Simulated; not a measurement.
# Mn2Cr4S8, PBE: a self-consistent calculation at fixed positions

Program: an electronic-structure code (development build), plane waves with its own PAW datasets. The cell is disordered. It was generated, and needn't be a real material.

## Input

Lengths are in Å, energies in eV and positions fractional. Keys for the starting density, mixing and convergence are left out.

```yaml
crystal:
  lattice:
    - [6.161326, -0.663567, 0.708632]
    - [0.542195, 6.379175, -0.185865]
    - [-0.090201, -1.175119, 7.228807]
  atoms:
    - { symbol: Mn, position: [0.783255, 0.083155, 0.31358] }
    - { symbol: Mn, position: [0.562484, 0.66967, 0.313822] }
    - { symbol: Cr, position: [0.05597, 0.600877, 0.855594] }
    - { symbol: Cr, position: [0.090821, 0.715182, 0.270473] }
    - { symbol: Cr, position: [0.264679, 0.009597, 0.803029] }
    - { symbol: Cr, position: [0.521409, 0.673362, 0.911602] }
    - { symbol: S, position: [0.278745, 0.446533, 0.510588] }
    - { symbol: S, position: [0.825151, 0.370487, 0.08294] }
    - { symbol: S, position: [0.832246, 0.983904, 0.923768] }
    - { symbol: S, position: [0.991713, 0.20887, 0.625334] }
    - { symbol: S, position: [0.189579, 0.236948, 0.194539] }
    - { symbol: S, position: [0.812849, 0.540378, 0.559035] }
    - { symbol: S, position: [0.624146, 0.252865, 0.799532] }
    - { symbol: S, position: [0.343454, 0.050158, 0.42913] }
kpoints:
  mp_grid: { grid: [3, 3, 3], shift: [0.5, 0.5, 0.5] }
magnetization:
  spin_polarized: false
scf:
  occupations: { method: fermi_dirac }
  lower_state_search: "off"
hamiltonian:
  pseudopotentials: { kind: paw }
  xc: pbe
basis:
  ecutwfc: 420
```

## Result

- Free energy: -28507.2782 eV per cell, -2036.2342 eV per atom (its zero depends on the PAW datasets)
- Energy extrapolated to zero smearing: -28506.7606 eV per cell
- Valence electrons: 134
- k-points at the start of the run: 14
- Spin: not polarised

Electrons near each atom are the smooth valence density's integral over a sphere (radii in Å: Mn 1.40, Cr 1.40, S 1.32). The spheres may overlap, only waves up to 11 Å⁻¹ are summed, and the values aren't ionic charges.

| Atom | Electrons |
|---|---|
| Mn 1 | 13.87 |
| Mn 2 | 13.90 |
| Cr 3 | 12.80 |
| Cr 4 | 12.65 |
| Cr 5 | 12.74 |
| Cr 6 | 12.68 |
| S 7 | 5.12 |
| S 8 | 5.13 |
| S 9 | 5.13 |
| S 10 | 5.17 |
| S 11 | 5.04 |
| S 12 | 5.08 |
| S 13 | 5.14 |
| S 14 | 5.14 |

Long-wave Fourier components of the smooth valence density, as the integral over the cell of the density times exp(-iG·r), in electrons:

| h k l | d, Å | Re | Im |
|---|---|---|---|
| 0 0 1 | 7.144 | 4.72 | -5.79 |
| 0 1 0 | 6.289 | -2.56 | 15.6 |
| 1 0 0 | 6.194 | 5.12 | -0.01 |
| 0 1 -1 | 5.233 | -9.21 | 10.1 |
| 1 0 1 | 4.970 | 14.2 | -0.75 |
| 1 0 -1 | 4.436 | -13.3 | -1.86 |
| 1 -1 0 | 4.421 | -6.10 | 6.29 |
| 1 1 0 | 4.405 | 6.69 | -9.40 |
| 0 1 1 | 4.334 | 2.25 | 7.61 |
| 1 -1 1 | 4.180 | 12.4 | -7.08 |
| 1 1 -1 | 3.837 | -9.35 | 6.76 |
| 1 1 1 | 3.668 | 11.5 | -12.5 |
| 0 0 2 | 3.572 | -25.6 | 40.6 |
| 1 -1 -1 | 3.445 | -19.3 | 2.40 |

This state isn't known to be the ground state. Spin polarisation was switched off, and a magnetic state may lie much lower.
